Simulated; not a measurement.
# Ta2S8Ag2Rb4, PBE: a self-consistent calculation at fixed positions

Program: an electronic-structure code (development build), plane waves with its own PAW datasets. The cell is a slab in vacuum. It was generated, and needn't be a real material.

## Input

Lengths are in Å, energies in eV and positions fractional. Keys for the starting density, mixing and convergence are left out.

```yaml
crystal:
  lattice:
    - [7.401651, 0.0, 0.0]
    - [0.963597, -12.494943, 0.0]
    - [0.0, 0.0, 12.672284]
  atoms:
    - { symbol: Ta, position: [0.055646, 0.179669, 0.259415] }
    - { symbol: Ta, position: [0.650772, 0.709868, 0.155172] }
    - { symbol: S, position: [0.823273, 0.265645, 0.332218] }
    - { symbol: S, position: [0.294301, 0.298165, 0.247341] }
    - { symbol: S, position: [0.195584, 0.043857, 0.374518] }
    - { symbol: S, position: [0.974091, 0.087521, 0.102648] }
    - { symbol: S, position: [0.896876, 0.614041, 0.079696] }
    - { symbol: S, position: [0.419259, 0.575295, 0.183703] }
    - { symbol: S, position: [0.524336, 0.836232, 0.051755] }
    - { symbol: S, position: [0.751196, 0.785013, 0.314214] }
    - { symbol: Ag, position: [0.228059, 0.251714, 0.051695] }
    - { symbol: Ag, position: [0.455123, 0.658047, 0.35115] }
    - { symbol: Rb, position: [0.69651, 0.352007, 0.078666] }
    - { symbol: Rb, position: [0.583392, 0.041644, 0.228893] }
    - { symbol: Rb, position: [0.005302, 0.522147, 0.335578] }
    - { symbol: Rb, position: [0.118315, 0.837975, 0.193713] }
kpoints:
  mp_grid: { grid: [3, 2, 1], shift: [0.0, 0.0, 0.0] }
magnetization:
  spin_polarized: false
scf:
  occupations: { method: fermi_dirac }
  lower_state_search: "off"
hamiltonian:
  pseudopotentials: { kind: paw }
  xc: pbe
basis:
  ecutwfc: 420
```

## Result

- Free energy: -55343.2169 eV per cell, -3458.9511 eV per atom (its zero depends on the PAW datasets)
- Energy extrapolated to zero smearing: -55343.2030 eV per cell
- Valence electrons: 148
- k-points at the start of the run: 4
- Spin: not polarised

Electrons near each atom are the smooth valence density's integral over a sphere (radii in Å: Ta 1.40, S 1.32, Ag 1.40, Rb 1.40). The spheres may overlap, only waves up to 11 Å⁻¹ are summed, and the values aren't ionic charges.

| Atom | Electrons |
|---|---|
| Ta 1 | 11.35 |
| Ta 2 | 11.33 |
| S 3 | 5.46 |
| S 4 | 5.26 |
| S 5 | 5.23 |
| S 6 | 5.26 |
| S 7 | 5.31 |
| S 8 | 5.27 |
| S 9 | 5.40 |
| S 10 | 5.30 |
| Ag 11 | 17.84 |
| Ag 12 | 17.95 |
| Rb 13 | 7.43 |
| Rb 14 | 7.44 |
| Rb 15 | 7.43 |
| Rb 16 | 7.45 |

Long-wave Fourier components of the smooth valence density, as the integral over the cell of the density times exp(-iG·r), in electrons:

| h k l | d, Å | Re | Im |
|---|---|---|---|
| 0 0 1 | 12.672 | 28.3 | -105 |
| 0 1 0 | 12.495 | -5.61 | -1.46 |
| 0 1 1 | 8.897 | 7.49 | -11.6 |
| 0 1 -1 | 8.897 | -2.34 | -17.5 |
| 1 0 0 | 7.380 | -3.84 | -9.04 |
| 1 1 0 | 6.580 | -11.6 | -35.9 |
| 1 0 1 | 6.377 | -1.57 | 1.55 |
| 1 0 -1 | 6.377 | 5.17 | -3.65 |
| 0 0 2 | 6.336 | -24.8 | -12.2 |
| 0 2 0 | 6.247 | -38.0 | -26.9 |
| 1 -1 0 | 6.151 | 32.0 | 24.4 |
| 1 1 1 | 5.839 | -42.3 | 0.92 |
| 1 1 -1 | 5.839 | 5.66 | -2.69 |
| 0 1 2 | 5.651 | -12.7 | -17.6 |

This state isn't known to be the ground state.
